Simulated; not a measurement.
# V2F4, CAM-B3LYP: a self-consistent calculation at fixed positions

Program: an electronic-structure code (development build), plane waves with its own PAW datasets. The cell is a known structure type with other elements put in, at an estimated volume. It was generated, and needn't be a real material.

## Input

Lengths are in Å, energies in eV and positions fractional. Keys for the starting density, mixing and convergence are left out.

```yaml
crystal:
  lattice:
    - [4.85663309, 0.0, 0.0]
    - [0.0, 4.85663309, 0.0]
    - [0.0, 0.0, 3.42400596]
  atoms:
    - { symbol: V, position: [0.0, 0.0, 0.0], spin: 2.0 }
    - { symbol: V, position: [0.5, 0.5, 0.5], spin: 2.0 }
    - { symbol: F, position: [0.301, 0.301, 0.0], spin: 0.0 }
    - { symbol: F, position: [0.199, 0.801, 0.5], spin: 0.0 }
    - { symbol: F, position: [0.699, 0.699, 0.0], spin: 0.0 }
    - { symbol: F, position: [0.801, 0.199, 0.5], spin: 0.0 }
kpoints:
  mp_grid: { grid: [4, 4, 5], shift: [0, 0, 0] }
magnetization:
  spin_polarized: true
scf:
  occupations: { method: cold, width: 0.0119 }
hamiltonian:
  pseudopotentials: { kind: paw }
  xc: cam_b3lyp
total_charge: 1
basis:
  ecutwfc: 420
```

## Result

- Free energy: -9091.6808 eV per cell, -1515.2801 eV per atom (its zero depends on the PAW datasets)
- Energy extrapolated to zero smearing: -9091.6808 eV per cell
- Valence electrons: 53
- k-points at the start of the run: 18
- Spin: collinear
- Total spin moment of the cell: about 5.0 μB

Electrons near each atom are the smooth valence density's integral over a sphere (radii in Å: V 1.40, F 0.96). The spheres may overlap, only waves up to 11 Å⁻¹ are summed, and the values aren't ionic charges. The spin moments are the program's own, from other spheres that don't overlap.

| Atom | Electrons | Spin moment, μB |
|---|---|---|
| V 1 | 11.83 | 2.26 |
| V 2 | 11.45 | 1.71 |
| F 3 | 6.71 | 0.01 |
| F 4 | 6.71 | 0.01 |
| F 5 | 6.71 | 0.01 |
| F 6 | 6.71 | 0.01 |

Long-wave Fourier components of the smooth valence density, as its integral over the cell times exp(-iG·r), in electrons:

| h k l | d, Å | Re | Im |
|---|---|---|---|
| 0 1 0 | 4.857 | 0.27 | 0.00 |
| 1 0 0 | 4.857 | 0.27 | 0.00 |
| 1 1 0 | 3.434 | 20.0 | 0.00 |
| 1 -1 0 | 3.434 | 19.9 | 0.00 |
| 0 0 1 | 3.424 | 0.37 | 0.00 |
| 0 1 1 | 2.798 | 8.95 | 0.00 |
| 0 1 -1 | 2.798 | 8.95 | 0.00 |
| 1 0 1 | 2.798 | 8.95 | 0.00 |
| 1 0 -1 | 2.798 | 8.95 | 0.00 |
| 0 2 0 | 2.428 | -1.25 | 0.00 |
| 2 0 0 | 2.428 | -1.25 | 0.00 |
| 1 1 1 | 2.425 | -17.0 | 0.00 |
| 1 1 -1 | 2.425 | -17.0 | 0.00 |
| 1 -1 1 | 2.425 | 17.5 | 0.00 |

This state isn't known to be the ground state. A hybrid can settle in a wrong state on a partly filled d or f shell, so these values are doubtful.
